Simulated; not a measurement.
# Ti5Se8Tl, a composed functional: a self-consistent calculation at fixed positions

Program: an electronic-structure code (development build), plane waves with its own PAW datasets. The cell is a slab in vacuum. It was generated, and needn't be a real material.

## Input

Lengths are in Å, energies in eV and positions fractional. Keys for the starting density, mixing and convergence are left out.

```yaml
crystal:
  lattice:
    - [14.549253, 0.0, 0.0]
    - [-0.43262, -3.601742, 0.0]
    - [0.0, 0.0, 17.011117]
  atoms:
    - { symbol: Ti, position: [0.591874, 0.262854, 0.204652], spin: 2.16 }
    - { symbol: Ti, position: [0.789397, 0.894597, 0.071118], spin: 2.16 }
    - { symbol: Ti, position: [0.898781, 0.930435, 0.221539], spin: 2.16 }
    - { symbol: Ti, position: [0.482723, 0.252783, 0.049811], spin: 2.16 }
    - { symbol: Se, position: [0.362009, 0.681383, 0.032063], spin: 2.16 }
    - { symbol: Se, position: [0.023313, 0.48458, 0.244199], spin: 2.16 }
    - { symbol: Se, position: [0.963481, 0.969167, 0.076631], spin: 2.16 }
    - { symbol: Se, position: [0.427092, 0.187157, 0.19351], spin: 2.16 }
    - { symbol: Ti, position: [0.428456, 0.651117, 0.302967], spin: 2.16 }
    - { symbol: Se, position: [0.776419, 0.357603, 0.183867], spin: 2.16 }
    - { symbol: Se, position: [0.607233, 0.800434, 0.088042], spin: 2.16 }
    - { symbol: Se, position: [0.610649, 0.767, 0.302032], spin: 2.16 }
    - { symbol: Se, position: [0.252178, 0.566523, 0.296326], spin: 2.16 }
    - { symbol: Tl, position: [0.192504, 0.063708, 0.135437], spin: 2.16 }
kpoints:
  mp_grid: { grid: [2, 5, 1], shift: [0.5, 0.0, 0.0] }
magnetization:
  spin_polarized: true
scf:
  occupations: { method: fermi_dirac }
  lower_state_search: "off"
hamiltonian:
  pseudopotentials: { kind: paw }
  xc:
    exchange: { pbe: { weight: 1.0, kappa: 0.806, mu: 0.2293 } }
    correlation: pbe
basis:
  ecutwfc: 420
```

## Result

- Free energy: -67774.2810 eV per cell, -4841.0201 eV per atom (its zero depends on the PAW datasets)
- Valence electrons: 201
- Spin: collinear

Electrons near each atom are the smooth valence density's integral over a sphere (radii in Å: Ti 1.40, Se 1.40, Tl 1.40). The spheres may overlap, only waves up to 11 Å⁻¹ are summed, and the values aren't ionic charges. The spin moments are the program's own, from other spheres that don't overlap.

| Atom | Electrons | Spin moment, μB |
|---|---|---|
| Ti 1 | 11.08 | 0.14 |
| Ti 2 | 10.75 | 0.91 |
| Ti 3 | 10.81 | 0.34 |
| Ti 4 | 10.86 | 0.49 |
| Se 5 | 15.00 | -0.04 |
| Se 6 | 14.92 | -0.05 |
| Se 7 | 14.91 | -0.09 |
| Se 8 | 15.21 | -0.03 |
| Ti 9 | 10.74 | 0.70 |
| Se 10 | 15.20 | -0.02 |
| Se 11 | 15.20 | -0.01 |
| Se 12 | 15.13 | -0.01 |
| Se 13 | 14.80 | -0.04 |
| Tl 14 | 11.09 | 0.00 |

Long-wave Fourier components of the smooth valence density, as the integral over the cell of the density times exp(-iG·r), in electrons:

| h k l | d, Å | Re | Im |
|---|---|---|---|
| 0 0 1 | 17.011 | 77.3 | -146 |
| 1 0 0 | 14.445 | -30.4 | 8.36 |
| 1 0 1 | 11.011 | -1.30 | 27.6 |
| 1 0 -1 | 11.011 | -17.2 | -6.58 |
| 0 0 2 | 8.506 | -46.2 | -66.4 |
| 1 0 2 | 7.329 | 17.7 | -5.32 |
| 1 0 -2 | 7.329 | -23.8 | 0.34 |
| 2 0 0 | 7.223 | 18.0 | 13.5 |
| 2 0 1 | 6.648 | 11.0 | 4.84 |
| 2 0 -1 | 6.648 | 7.35 | 28.3 |
| 0 0 3 | 5.670 | 2.53 | 3.12 |
| 2 0 2 | 5.505 | 6.49 | 5.82 |
| 2 0 -2 | 5.505 | -11.3 | 17.6 |
| 1 0 3 | 5.278 | -12.6 | -16.3 |

This state isn't known to be the ground state.
